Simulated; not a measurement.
# Cu4Ca2S4, BLYP: a self-consistent calculation at fixed positions

Program: an electronic-structure code (development build), plane waves with its own PAW datasets. The cell is strained, with displaced atoms. It was generated, and needn't be a real material.

## Input

Lengths are in Å, energies in eV and positions fractional. Keys for the starting density, mixing and convergence are left out.

```yaml
crystal:
  lattice:
    - [5.897602, 3.383095, 0.144459]
    - [-2.000466, 3.443021, 0.072931]
    - [0.059211, 0.173607, 6.705698]
  atoms:
    - { symbol: Cu, position: [0.149588, 0.4987, 0.386352] }
    - { symbol: Cu, position: [0.65108, 0.990321, 0.372118] }
    - { symbol: Cu, position: [0.330046, 0.001734, 0.642659] }
    - { symbol: Cu, position: [0.827113, 0.496033, 0.632789] }
    - { symbol: Ca, position: [0.013328, 0.026647, 0.011083] }
    - { symbol: Ca, position: [0.489816, 0.509366, 0.998658] }
    - { symbol: S, position: [0.163013, 0.470015, 0.745504] }
    - { symbol: S, position: [0.660569, 0.99719, 0.745445] }
    - { symbol: S, position: [0.317768, 0.003031, 0.25002] }
    - { symbol: S, position: [0.841313, 0.499705, 0.257625] }
kpoints:
  mp_grid: { grid: [3, 5, 3], shift: [0.0, 0.0, 0.5] }
magnetization:
  spin_polarized: false
scf:
  occupations: { method: fermi_dirac, width: 0.0627 }
  lower_state_search: "off"
hamiltonian:
  pseudopotentials: { kind: paw }
  xc: blyp
basis:
  ecutwfc: 420
```

## Result

- Free energy: -33817.9925 eV per cell, -3381.7993 eV per atom (its zero depends on the PAW datasets)
- Energy extrapolated to zero smearing: -33817.9925 eV per cell
- Valence electrons: 120
- k-points at the start of the run: 23
- Spin: not polarised

Electrons near each atom are the smooth valence density's integral over a sphere (radii in Å: Cu 1.40, Ca 1.40, S 1.32). The spheres may overlap, only waves up to 11 Å⁻¹ are summed, and the values aren't ionic charges.

| Atom | Electrons |
|---|---|
| Cu 1 | 18.58 |
| Cu 2 | 18.41 |
| Cu 3 | 18.54 |
| Cu 4 | 18.51 |
| Ca 5 | 8.54 |
| Ca 6 | 8.48 |
| S 7 | 5.52 |
| S 8 | 5.48 |
| S 9 | 5.47 |
| S 10 | 5.49 |

Long-wave Fourier components of the smooth valence density, as its integral over the cell times exp(-iG·r), in electrons:

| h k l | d, Å | Re | Im |
|---|---|---|---|
| 1 0 0 | 6.795 | 0.44 | -1.41 |
| 0 0 1 | 6.698 | -32.5 | 2.10 |
| 1 0 1 | 4.873 | 0.08 | -2.57 |
| 1 0 -1 | 4.673 | -2.15 | -0.13 |
| 0 1 0 | 3.980 | -0.01 | -1.22 |
| 0 1 1 | 3.478 | 3.23 | -1.68 |
| 1 -1 0 | 3.444 | -25.5 | -0.08 |
| 1 1 0 | 3.424 | -28.2 | -5.01 |
| 2 0 0 | 3.397 | -20.5 | -4.17 |
| 0 1 -1 | 3.368 | 0.36 | -0.04 |
| 0 0 2 | 3.349 | -3.77 | -0.52 |
| 1 1 1 | 3.116 | 60.1 | -0.56 |
| 2 0 1 | 3.083 | 0.18 | -1.68 |
| 1 -1 -1 | 3.076 | 5.92 | -0.18 |

This state isn't known to be the ground state.
